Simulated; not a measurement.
# Sr2Ni2O4, r2SCAN: a self-consistent calculation at fixed positions

Program: an electronic-structure code (development build), plane waves with its own PAW datasets. The cell matches entry 2002309 of the Crystallography Open Database, at 1.030 times its volume per atom.

## Input

Lengths are in Å, energies in eV and positions fractional. Keys for the starting density, mixing and convergence are left out.

```yaml
crystal:
  lattice:
    - [1.80843526, 8.26294826, 0.0]
    - [1.80843526, -8.26294826, 0.0]
    - [0.0, 0.0, -3.95421616]
  atoms:
    - { symbol: Sr, position: [0.331, 0.669, 0.75] }
    - { symbol: Sr, position: [0.669, 0.331, 0.25] }
    - { symbol: Ni, position: [0.061, 0.939, 0.75], spin: 2.0 }
    - { symbol: Ni, position: [0.939, 0.061, 0.25], spin: 2.0 }
    - { symbol: O, position: [0.945, 0.055, 0.75] }
    - { symbol: O, position: [0.055, 0.945, 0.25] }
    - { symbol: O, position: [0.181, 0.819, 0.75] }
    - { symbol: O, position: [0.819, 0.181, 0.25] }
kpoints:
  mp_grid: { grid: [5, 5, 5], shift: [0.5, 0.5, 0.0] }
magnetization:
  spin_polarized: true
scf:
  occupations: { method: fermi_dirac, width: 0.1263 }
hamiltonian:
  pseudopotentials: { kind: paw }
  xc: r2scan
basis:
  ecutwfc: 500
```

## Result

- Free energy: -21080.6619 eV per cell, -2635.0827 eV per atom (its zero depends on the PAW datasets)
- Energy extrapolated to zero smearing: -21080.6252 eV per cell
- Valence electrons: 80
- k-points at the start of the run: 63 (the crystal's symmetry wasn't imposed)
- Spin: collinear, with every site's spin moment under 0.01 μB

Electrons near each atom are the smooth valence density's integral over a sphere (radii in Å: Sr 1.40, Ni 1.38, O 0.95). The spheres may overlap, only waves up to 11 Å⁻¹ are summed, and the values aren't ionic charges.

| Atom | Electrons |
|---|---|
| Sr 1 | 8.10 |
| Sr 2 | 8.10 |
| Ni 3 | 17.89 |
| Ni 4 | 17.89 |
| O 5 | 5.69 |
| O 6 | 5.69 |
| O 7 | 5.64 |
| O 8 | 5.64 |

Long-wave Fourier components of the smooth valence density, as its integral over the cell times exp(-iG·r), in electrons:

| h k l | d, Å | Re | Im |
|---|---|---|---|
| 1 -1 0 | 8.263 | 17.0 | 0.00 |
| 2 -2 0 | 4.131 | -4.30 | 0.00 |
| 1 -1 1 | 3.567 | 11.9 | 0.00 |
| 1 -1 -1 | 3.567 | -11.9 | 0.00 |
| 0 1 0 | 3.533 | 34.7 | 0.00 |
| 1 0 0 | 3.533 | 34.7 | 0.00 |
| 1 -2 0 | 3.023 | 16.1 | 0.00 |
| 2 -1 0 | 3.023 | 16.1 | 0.00 |
| 2 -2 1 | 2.857 | 16.9 | 0.00 |
| 2 -2 -1 | 2.857 | -16.9 | 0.00 |
| 3 -3 0 | 2.754 | -5.66 | 0.00 |
| 0 1 1 | 2.635 | -21.1 | 0.00 |
| 0 1 -1 | 2.635 | 21.1 | 0.00 |
| 1 0 1 | 2.635 | 21.1 | 0.00 |

This state isn't known to be the ground state.
